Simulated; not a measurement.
# Pd2Sr2, PBE: a self-consistent calculation at fixed positions

Program: an electronic-structure code (development build), plane waves with its own PAW datasets. The cell is a known structure type with other elements put in, then strained and with its atoms displaced. It was generated, and needn't be a real material.

## Input

Lengths are in Å, energies in eV and positions fractional. Keys for the starting density, mixing and convergence are left out.

```yaml
crystal:
  lattice:
    - [2.36552, 4.094264, 3.0e-06]
    - [-2.379559, 4.102369, -0.007565]
    - [0.008111, -0.004679, 5.089227]
  atoms:
    - { symbol: Pd, position: [0.017044, 0.950246, 0.018855] }
    - { symbol: Pd, position: [0.01347, 0.024865, 0.541595] }
    - { symbol: Sr, position: [0.2594, 0.357088, 0.231897] }
    - { symbol: Sr, position: [0.599495, 0.670746, 0.714234] }
kpoints:
  mp_grid: { grid: [5, 5, 4], shift: [0.5, 0.5, 0.0] }
magnetization:
  spin_polarized: false
scf:
  occupations: { method: gaussian, width: 0.0217 }
  lower_state_search: "off"
hamiltonian:
  pseudopotentials: { kind: paw }
  xc: pbe
basis:
  ecutwfc: 420
```

## Result

- Free energy: -21035.1455 eV per cell, -5258.7864 eV per atom (its zero depends on the PAW datasets)
- Energy extrapolated to zero smearing: -21035.1455 eV per cell
- Valence electrons: 56
- k-points at the start of the run: 51
- Spin: not polarised

Electrons near each atom are the smooth valence density's integral over a sphere (radii in Å: Pd 1.40, Sr 1.40). The spheres may overlap, only waves up to 11 Å⁻¹ are summed, and the values aren't ionic charges.

| Atom | Electrons |
|---|---|
| Pd 1 | 17.48 |
| Pd 2 | 17.52 |
| Sr 3 | 8.20 |
| Sr 4 | 8.25 |

Long-wave Fourier components of the smooth valence density, as its integral over the cell times exp(-iG·r), in electrons:

| h k l | d, Å | Re | Im |
|---|---|---|---|
| 0 0 1 | 5.089 | -0.37 | 2.02 |
| 0 1 0 | 4.113 | 20.7 | 2.79 |
| 1 0 0 | 4.101 | 22.8 | -5.34 |
| 1 1 0 | 4.098 | 22.2 | -2.54 |
| 0 1 -1 | 3.204 | 7.25 | 1.70 |
| 1 0 1 | 3.196 | -6.52 | -3.42 |
| 1 1 -1 | 3.195 | -9.02 | 2.12 |
| 0 1 1 | 3.193 | -7.14 | 6.68 |
| 1 0 -1 | 3.190 | 8.81 | 0.38 |
| 1 1 1 | 3.189 | 9.32 | 11.5 |
| 0 0 2 | 2.545 | 11.4 | -9.84 |
| 1 -1 0 | 2.373 | 23.3 | 0.17 |
| 1 2 0 | 2.371 | 22.8 | 2.74 |
| 2 1 0 | 2.364 | 22.4 | 2.62 |

This state isn't known to be the ground state.
